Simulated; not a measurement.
# Tm2Si2O8, PBE: a self-consistent calculation at fixed positions

Program: an electronic-structure code (development build), plane waves with its own PAW datasets. The cell is a known structure type with other elements put in, then strained and with its atoms displaced. It was generated, and needn't be a real material.

## Input

Lengths are in Å, energies in eV and positions fractional. Keys for the starting density, mixing and convergence are left out.

```yaml
crystal:
  lattice:
    - [0.047719, 5.143282, -0.047877]
    - [5.157087, 0.047719, 0.107553]
    - [2.482639, 2.648813, -5.6119]
  atoms:
    - { symbol: Tm, position: [0.826345, 0.614045, 0.756255] }
    - { symbol: Tm, position: [0.13833, 0.360686, 0.229704] }
    - { symbol: Si, position: [0.377739, 0.083142, 0.775366] }
    - { symbol: Si, position: [0.634947, 0.91346, 0.213016] }
    - { symbol: O, position: [0.211239, 0.343056, 0.577133] }
    - { symbol: O, position: [0.806894, 0.181363, 0.079142] }
    - { symbol: O, position: [0.699364, 0.082516, 0.60621] }
    - { symbol: O, position: [0.567068, 0.722929, 0.079154] }
    - { symbol: O, position: [0.797331, 0.662359, 0.396611] }
    - { symbol: O, position: [0.176111, 0.796709, 0.917539] }
    - { symbol: O, position: [0.328505, 0.955999, 0.387065] }
    - { symbol: O, position: [0.412524, 0.281835, 0.904991] }
kpoints:
  mp_grid: { grid: [4, 4, 3], shift: [0.5, 0.5, 0.0] }
magnetization:
  spin_polarized: false
scf:
  occupations: { method: fermi_dirac }
  lower_state_search: "off"
hamiltonian:
  pseudopotentials: { kind: paw }
  xc: pbe
basis:
  ecutwfc: 420
```

## Result

- Free energy: -31640.8412 eV per cell, -2636.7368 eV per atom (its zero depends on the PAW datasets)
- Energy extrapolated to zero smearing: -31640.2834 eV per cell
- Valence electrons: 102
- k-points at the start of the run: 24
- Spin: not polarised

Electrons near each atom are the smooth valence density's integral over a sphere (radii in Å: Tm 1.40, Si 1.40, O 0.95). The spheres may overlap, only waves up to 11 Å⁻¹ are summed, and the values aren't ionic charges.

| Atom | Electrons |
|---|---|
| Tm 1 | 20.62 |
| Tm 2 | 20.65 |
| Si 3 | 6.94 |
| Si 4 | 7.56 |
| O 5 | 5.48 |
| O 6 | 5.96 |
| O 7 | 5.78 |
| O 8 | 5.74 |
| O 9 | 5.56 |
| O 10 | 5.81 |
| O 11 | 5.74 |
| O 12 | 5.83 |

Long-wave Fourier components of the smooth valence density, as its integral over the cell times exp(-iG·r), in electrons:

| h k l | d, Å | Re | Im |
|---|---|---|---|
| 0 0 1 | 5.637 | 5.63 | -0.22 |
| 0 1 0 | 4.763 | -16.8 | -2.90 |
| 1 0 1 | 4.713 | -23.6 | -4.30 |
| 1 0 0 | 4.644 | 11.4 | 2.40 |
| 0 1 1 | 4.613 | -19.0 | -2.33 |
| 1 1 1 | 3.675 | 4.90 | 2.66 |
| 1 -1 0 | 3.605 | 4.76 | 0.56 |
| 1 1 0 | 3.102 | -35.0 | -4.41 |
| 0 1 -1 | 3.099 | 12.4 | 2.76 |
| 1 -1 1 | 3.099 | 31.5 | 2.96 |
| 1 0 2 | 3.062 | -9.56 | -4.83 |
| 1 1 2 | 3.056 | 35.4 | 6.39 |
| 1 0 -1 | 3.006 | 17.3 | 1.63 |
| 1 -1 -1 | 2.979 | -31.7 | 1.03 |

This state isn't known to be the ground state.
